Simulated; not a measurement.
# HfBr6, r2SCAN: a self-consistent calculation at fixed positions

Program: an electronic-structure code (development build), plane waves with its own PAW datasets. The system is an isolated atom, molecule or cluster in a periodic box.

## Input

Lengths are in Å, energies in eV and positions fractional. Keys for the starting density, mixing and convergence are left out.

```yaml
crystal:
  lattice:
    - [14.340343, 0.0, 0.0]
    - [0.0, 14.340343, 0.0]
    - [0.0, 0.0, 14.340343]
  atoms:
    - { symbol: Hf, position: [0.5, 0.5, 0.5] }
    - { symbol: Br, position: [0.701736768, 0.5, 0.5] }
    - { symbol: Br, position: [0.5, 0.701736768, 0.5] }
    - { symbol: Br, position: [0.298263232, 0.5, 0.5] }
    - { symbol: Br, position: [0.5, 0.298263232, 0.5] }
    - { symbol: Br, position: [0.5, 0.5, 0.701736768] }
    - { symbol: Br, position: [0.5, 0.5, 0.298263232] }
kpoints:
  mp_grid: { grid: [1, 1, 1], shift: [0.0, 0.0, 0.0] }
magnetization:
  spin_polarized: false
scf:
  occupations: { method: cold, width: 0.0127 }
  lower_state_search: "off"
hamiltonian:
  pseudopotentials: { kind: paw }
  xc: r2scan
basis:
  ecutwfc: 500
```

## Result

- Free energy: -32493.5558 eV per cell, -4641.9365 eV per atom (its zero depends on the PAW datasets)
- Energy extrapolated to zero smearing: -32493.5527 eV per cell
- Valence electrons: 68
- k-points at the start of the run: 1
- Spin: not polarised

Electrons near each atom are the smooth valence density's integral over a sphere (radii in Å: Hf 1.40, Br 1.40). The spheres may overlap, only waves up to 11 Å⁻¹ are summed, and the values aren't ionic charges.

| Atom | Electrons |
|---|---|
| Hf 1 | 23.31 |
| Br 2 | 5.90 |
| Br 3 | 5.90 |
| Br 4 | 5.90 |
| Br 5 | 5.90 |
| Br 6 | 5.90 |
| Br 7 | 5.90 |

Long-wave Fourier components of the smooth valence density, as its integral over the cell times exp(-iG·r), in electrons:

| h k l | d, Å | Re | Im |
|---|---|---|---|
| 0 0 1 | 14.340 | -56.2 | 0.00 |
| 0 1 0 | 14.340 | -56.2 | 0.00 |
| 1 0 0 | 14.340 | -56.2 | 0.00 |
| 0 1 1 | 10.140 | 45.3 | 0.00 |
| 0 1 -1 | 10.140 | 45.3 | 0.00 |
| 1 0 1 | 10.140 | 45.3 | 0.00 |
| 1 0 -1 | 10.140 | 45.3 | 0.00 |
| 1 1 0 | 10.140 | 45.3 | 0.00 |
| 1 -1 0 | 10.140 | 45.3 | 0.00 |
| 1 1 1 | 8.279 | -35.3 | 0.00 |
| 1 1 -1 | 8.279 | -35.3 | 0.00 |
| 1 -1 1 | 8.279 | -35.3 | 0.00 |
| 1 -1 -1 | 8.279 | -35.3 | 0.00 |
| 0 0 2 | 7.170 | 37.6 | 0.00 |

This state isn't known to be the ground state.
